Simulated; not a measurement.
# Cs4Sb2Hf4, PBE: a self-consistent calculation at fixed positions

Program: an electronic-structure code (development build), plane waves with its own PAW datasets. The cell is a known structure type with other elements put in, at an estimated volume. It was generated, and needn't be a real material.

## Input

Lengths are in Å, energies in eV and positions fractional. Keys for the starting density, mixing and convergence are left out.

```yaml
crystal:
  lattice:
    - [0.0, 0.0, 6.482628]
    - [7.390259, -3.903597, 3.241314]
    - [7.390259, 3.903597, -3.241314]
  atoms:
    - { symbol: Cs, position: [0.3364, 0.0147, 0.6875] }
    - { symbol: Cs, position: [0.6636, 0.9853, 0.3125] }
    - { symbol: Cs, position: [0.1636, 0.6875, 0.0147] }
    - { symbol: Cs, position: [0.8364, 0.3125, 0.9853] }
    - { symbol: Sb, position: [0.25, 0.5, 0.5] }
    - { symbol: Sb, position: [0.75, 0.5, 0.5] }
    - { symbol: Hf, position: [0.348, 0.7393, 0.4353] }
    - { symbol: Hf, position: [0.652, 0.2607, 0.5647] }
    - { symbol: Hf, position: [0.152, 0.4353, 0.7393] }
    - { symbol: Hf, position: [0.848, 0.5647, 0.2607] }
kpoints:
  mp_grid: { grid: [4, 3, 3], shift: [0.0, 0.0, 0.0] }
magnetization:
  spin_polarized: false
scf:
  occupations: { method: fermi_dirac, width: 0.0278 }
  lower_state_search: "off"
hamiltonian:
  pseudopotentials: { kind: paw }
  xc: pbe
basis:
  ecutwfc: 420
```

## Result

- Free energy: -98517.2278 eV per cell, -9851.7228 eV per atom (its zero depends on the PAW datasets)
- Energy extrapolated to zero smearing: -98517.2076 eV per cell
- Valence electrons: 170
- k-points at the start of the run: 14
- Spin: not polarised

Electrons near each atom are the smooth valence density's integral over a sphere (radii in Å: Cs 1.40, Sb 1.40, Hf 1.40). The spheres may overlap, only waves up to 11 Å⁻¹ are summed, and the values aren't ionic charges.

| Atom | Electrons |
|---|---|
| Cs 1 | 6.70 |
| Cs 2 | 6.70 |
| Cs 3 | 6.70 |
| Cs 4 | 6.70 |
| Sb 5 | 14.24 |
| Sb 6 | 14.24 |
| Hf 7 | 24.32 |
| Hf 8 | 24.32 |
| Hf 9 | 24.32 |
| Hf 10 | 24.32 |

Long-wave Fourier components of the smooth valence density, as its integral over the cell times exp(-iG·r), in electrons:

| h k l | d, Å | Re | Im |
|---|---|---|---|
| 0 1 1 | 7.390 | 62.5 | 0.00 |
| 0 1 0 | 6.903 | -64.9 | 0.00 |
| 0 0 1 | 6.903 | -64.9 | 0.00 |
| 0 1 2 | 4.167 | -28.2 | 0.00 |
| 0 2 1 | 4.167 | -28.2 | 0.00 |
| 1 0 -2 | 4.134 | -43.8 | 0.00 |
| 1 1 1 | 4.134 | -43.8 | 0.00 |
| 1 2 0 | 4.134 | 43.8 | 0.00 |
| 1 -1 -1 | 4.134 | 43.8 | 0.00 |
| 0 1 -1 | 3.904 | -13.1 | 0.00 |
| 0 2 2 | 3.695 | -38.3 | 0.00 |
| 0 2 0 | 3.452 | 10.5 | 0.00 |
| 0 0 2 | 3.452 | 10.5 | 0.00 |
| 1 2 -1 | 3.262 | -45.8 | 0.00 |

This state isn't known to be the ground state.
